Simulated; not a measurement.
# K2H2F4, r2SCAN: a self-consistent calculation at fixed positions

Program: an electronic-structure code (development build), plane waves with its own PAW datasets. The cell matches entry 1009029 of the Crystallography Open Database, at 1.003 times its volume per atom.

## Input

Lengths are in Å, energies in eV and positions fractional. Keys for the starting density, mixing and convergence are left out.

```yaml
crystal:
  lattice:
    - [-2.838215, 2.838215, 3.408861]
    - [2.838215, -2.838215, 3.408861]
    - [2.838215, 2.838215, -3.408861]
  atoms:
    - { symbol: K, position: [0.25, 0.25, 0.0] }
    - { symbol: K, position: [0.75, 0.75, 0.0] }
    - { symbol: H, position: [0.5, 0.0, 0.5] }
    - { symbol: H, position: [0.0, 0.5, 0.5] }
    - { symbol: F, position: [0.6408, 0.1408, 0.7816] }
    - { symbol: F, position: [0.1408, 0.3592, 0.5] }
    - { symbol: F, position: [0.3592, 0.8592, 0.2184] }
    - { symbol: F, position: [0.8592, 0.6408, 0.5] }
kpoints:
  mp_grid: { grid: [4, 4, 5], shift: [0.5, 0.5, 0.5] }
magnetization:
  spin_polarized: false
scf:
  occupations: { method: cold, width: 0.0614 }
  lower_state_search: "off"
hamiltonian:
  pseudopotentials: { kind: paw }
  xc: r2scan
basis:
  ecutwfc: 500
```

## Result

- Free energy: -6363.6755 eV per cell, -795.4594 eV per atom (its zero depends on the PAW datasets)
- Energy extrapolated to zero smearing: -6363.6755 eV per cell
- Valence electrons: 48
- k-points at the start of the run: 26
- Spin: not polarised

Electrons near each atom are the smooth valence density's integral over a sphere (radii in Å: K 1.40, H 0.66, F 0.96). The spheres may overlap, only waves up to 11 Å⁻¹ are summed, and the values aren't ionic charges.

| Atom | Electrons |
|---|---|
| K 1 | 7.83 |
| K 2 | 7.83 |
| H 3 | 0.94 |
| H 4 | 0.94 |
| F 5 | 6.80 |
| F 6 | 6.80 |
| F 7 | 6.80 |
| F 8 | 6.80 |

Long-wave Fourier components of the smooth valence density, as its integral over the cell times exp(-iG·r), in electrons:

| h k l | d, Å | Re | Im |
|---|---|---|---|
| 1 -1 0 | 4.014 | 1.33 | 0.00 |
| 0 0 1 | 4.014 | 1.33 | 0.00 |
| 1 1 -1 | 3.409 | 13.4 | 0.00 |
| 1 -1 1 | 2.838 | 6.22 | 0.00 |
| 1 -1 -1 | 2.838 | 6.22 | 0.00 |
| 0 2 -1 | 2.598 | -17.7 | 0.00 |
| 1 1 0 | 2.598 | -17.7 | 0.00 |
| 1 1 -2 | 2.598 | -17.7 | 0.00 |
| 2 0 -1 | 2.598 | -17.7 | 0.00 |
| 1 -2 0 | 2.379 | -14.4 | 0.00 |
| 1 -2 1 | 2.379 | 14.4 | 0.00 |
| 2 -1 0 | 2.379 | 14.4 | 0.00 |
| 0 1 1 | 2.379 | 14.4 | 0.00 |
| 0 1 -2 | 2.379 | -14.4 | 0.00 |

This state isn't known to be the ground state.
